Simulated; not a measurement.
# Br4S2, a composed functional: a self-consistent calculation at fixed positions

Program: an electronic-structure code (development build), plane waves with its own PAW datasets. The cell is a known structure type with other elements put in, at an estimated volume. It was generated, and needn't be a real material.

## Input

Lengths are in Å, energies in eV and positions fractional. Keys for the starting density, mixing and convergence are left out.

```yaml
crystal:
  lattice:
    - [0.0, 0.0, 5.83357]
    - [5.860933, 0.0, 0.0]
    - [2.930467, 5.475221, -2.916785]
  atoms:
    - { symbol: Br, position: [0.11501, 0.09919, 0.23002] }
    - { symbol: Br, position: [0.88499, 0.90081, 0.76998] }
    - { symbol: Br, position: [0.38499, 0.32921, 0.76998] }
    - { symbol: Br, position: [0.61501, 0.67079, 0.23002] }
    - { symbol: S, position: [0.25, 0.0, 0.0] }
    - { symbol: S, position: [0.75, 0.0, 0.0] }
kpoints:
  mp_grid: { grid: [4, 4, 4], shift: [0.0, 0.0, 0.5] }
magnetization:
  spin_polarized: false
scf:
  occupations: { method: fermi_dirac }
  lower_state_search: "off"
hamiltonian:
  pseudopotentials: { kind: paw }
  xc: { exchange: { rpw86: 0.66, b88: 0.34 }, correlation: pbe }
basis:
  ecutwfc: 420
```

## Result

- Free energy: -13057.1669 eV per cell, -2176.1945 eV per atom (its zero depends on the PAW datasets)
- Energy extrapolated to zero smearing: -13057.0784 eV per cell
- Valence electrons: 40
- k-points at the start of the run: 17
- Spin: not polarised

Electrons near each atom are the smooth valence density's integral over a sphere (radii in Å: Br 1.40, S 1.32). The spheres may overlap, only waves up to 11 Å⁻¹ are summed, and the values aren't ionic charges.

| Atom | Electrons |
|---|---|
| Br 1 | 6.15 |
| Br 2 | 6.15 |
| Br 3 | 6.15 |
| Br 4 | 6.15 |
| S 5 | 5.54 |
| S 6 | 5.54 |

Long-wave Fourier components of the smooth valence density, as its integral over the cell times exp(-iG·r), in electrons:

| h k l | d, Å | Re | Im |
|---|---|---|---|
| 0 0 1 | 5.475 | 11.8 | 0.00 |
| 0 1 0 | 5.167 | 12.2 | 0.00 |
| 0 1 1 | 5.167 | 12.2 | 0.00 |
| 1 1 1 | 3.300 | -12.6 | 0.00 |
| 1 1 -1 | 3.300 | 12.6 | 0.00 |
| 1 -1 0 | 3.300 | 12.6 | 0.00 |
| 1 -1 -2 | 3.300 | -12.6 | 0.00 |
| 0 1 2 | 3.098 | 3.66 | 0.00 |
| 0 1 -1 | 3.098 | 3.66 | 0.00 |
| 0 2 1 | 2.930 | -4.68 | 0.00 |
| 2 0 -1 | 2.917 | 5.74 | 0.00 |
| 0 0 2 | 2.738 | -4.63 | 0.00 |
| 0 2 0 | 2.584 | 2.72 | 0.00 |
| 0 2 2 | 2.584 | 2.72 | 0.00 |

This state isn't known to be the ground state.
